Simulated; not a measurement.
# RbGdS2, PBE: a self-consistent calculation at fixed positions

Program: an electronic-structure code (development build), plane waves with its own PAW datasets. The cell is strained, with displaced atoms. It was generated, and needn't be a real material.

## Input

Lengths are in Å, energies in eV and positions fractional. Keys for the starting density, mixing and convergence are left out.

```yaml
crystal:
  lattice:
    - [4.083295, 0.00749, 0.005537]
    - [-2.035161, 3.540377, 0.017737]
    - [-2.029182, 1.221693, 7.636466]
  atoms:
    - { symbol: Rb, position: [0.001686, 0.014392, 0.988668] }
    - { symbol: Gd, position: [0.48877, 0.491633, 0.498472] }
    - { symbol: S, position: [0.239974, 0.762232, 0.697763] }
    - { symbol: S, position: [0.766558, 0.222457, 0.301232] }
kpoints:
  mp_grid: { grid: [5, 5, 3], shift: [0.0, 0.0, 0.5] }
magnetization:
  spin_polarized: true
scf:
  occupations: { method: gaussian, width: 0.0637 }
hamiltonian:
  pseudopotentials: { kind: paw }
  xc: pbe
basis:
  ecutwfc: 420
```

## Result

- Free energy: -14411.1222 eV per cell, -3602.7806 eV per atom (its zero depends on the PAW datasets)
- Energy extrapolated to zero smearing: -14411.1222 eV per cell
- Valence electrons: 39
- k-points at the start of the run: 38
- Spin: collinear
- Total spin moment of the cell: about 7.0 μB

Electrons near each atom are the smooth valence density's integral over a sphere (radii in Å: Rb 1.40, Gd 1.40, S 1.32). The spheres may overlap, only waves up to 11 Å⁻¹ are summed, and the values aren't ionic charges. The spin moments are the program's own, from other spheres that don't overlap.

| Atom | Electrons | Spin moment, μB |
|---|---|---|
| Rb 1 | 7.49 | 0.00 |
| Gd 2 | 15.65 | 6.89 |
| S 3 | 5.39 | -0.01 |
| S 4 | 5.37 | -0.01 |

Long-wave Fourier components of the smooth valence density, as its integral over the cell times exp(-iG·r), in electrons:

| h k l | d, Å | Re | Im |
|---|---|---|---|
| 0 0 1 | 7.632 | -11.9 | 0.38 |
| 0 0 2 | 3.816 | 11.6 | 0.96 |
| 1 0 0 | 3.506 | -6.07 | -0.90 |
| 0 1 0 | 3.496 | -5.80 | -1.01 |
| 1 -1 -1 | 3.493 | -5.86 | -0.11 |
| 0 1 1 | 3.397 | 9.84 | 0.29 |
| 1 0 -1 | 3.377 | 9.86 | 0.46 |
| 1 -1 0 | 3.372 | 9.84 | 1.03 |
| 1 0 1 | 3.024 | 19.7 | 0.99 |
| 1 -1 -2 | 3.011 | 19.5 | -0.64 |
| 0 1 -1 | 2.998 | 19.4 | 0.00 |
| 0 1 2 | 2.818 | -3.59 | -0.39 |
| 1 -1 1 | 2.792 | -3.63 | 0.13 |
| 1 0 -2 | 2.792 | -3.49 | -1.15 |

This state isn't known to be the ground state.
